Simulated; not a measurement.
# Rb2Na2S2, r2SCAN: a self-consistent calculation at fixed positions

Program: an electronic-structure code (development build), plane waves with its own PAW datasets. The cell is strained, with displaced atoms. It was generated, and needn't be a real material.

## Input

Lengths are in Å, energies in eV and positions fractional. Keys for the starting density, mixing and convergence are left out.

```yaml
crystal:
  lattice:
    - [4.675585, 0.004875, 0.005323]
    - [0.004875, 4.695751, 0.010312]
    - [0.008569, 0.0166, 7.583418]
  atoms:
    - { symbol: Rb, position: [0.926768, 0.528735, 0.635041] }
    - { symbol: Rb, position: [0.581626, 0.026161, 0.349316] }
    - { symbol: Na, position: [0.022772, 0.027633, 0.029807] }
    - { symbol: Na, position: [0.4145, 0.461323, 0.028009] }
    - { symbol: S, position: [0.062418, 0.627391, 0.154061] }
    - { symbol: S, position: [0.492979, 0.026778, 0.796757] }
kpoints:
  mp_grid: { grid: [4, 4, 3], shift: [0.0, 0.0, 0.0] }
magnetization:
  spin_polarized: false
scf:
  occupations: { method: fermi_dirac, width: 0.1115 }
  lower_state_search: "off"
hamiltonian:
  pseudopotentials: { kind: paw }
  xc: r2scan
basis:
  ecutwfc: 500
```

## Result

- Free energy: -11349.4006 eV per cell, -1891.5668 eV per atom (its zero depends on the PAW datasets)
- Energy extrapolated to zero smearing: -11349.4006 eV per cell
- Valence electrons: 48
- k-points at the start of the run: 26
- Spin: not polarised

Electrons near each atom are the smooth valence density's integral over a sphere (radii in Å: Rb 1.40, Na 1.40, S 1.32). The spheres may overlap, only waves up to 11 Å⁻¹ are summed, and the values aren't ionic charges.

| Atom | Electrons |
|---|---|
| Rb 1 | 7.46 |
| Rb 2 | 7.47 |
| Na 3 | 8.69 |
| Na 4 | 8.76 |
| S 5 | 5.51 |
| S 6 | 5.27 |

Long-wave Fourier components of the smooth valence density, as the integral over the cell of the density times exp(-iG·r), in electrons:

| h k l | d, Å | Re | Im |
|---|---|---|---|
| 0 0 1 | 7.583 | 11.7 | -2.65 |
| 0 1 0 | 4.696 | 1.43 | -0.47 |
| 1 0 0 | 4.676 | 0.85 | -1.19 |
| 0 1 1 | 4.000 | 1.14 | -4.10 |
| 0 1 -1 | 3.985 | -1.02 | 0.84 |
| 1 0 1 | 3.984 | -0.21 | -8.45 |
| 1 0 -1 | 3.976 | 3.02 | -9.27 |
| 0 0 2 | 3.792 | 6.48 | -6.88 |
| 1 1 0 | 3.317 | -1.06 | 7.80 |
| 1 -1 0 | 3.310 | -0.74 | -0.93 |
| 1 1 1 | 3.044 | 19.6 | -0.76 |
| 1 -1 -1 | 3.035 | 12.2 | 4.26 |
| 1 1 -1 | 3.034 | 8.98 | 7.43 |
| 1 -1 1 | 3.032 | 18.4 | 0.08 |

This state isn't known to be the ground state.
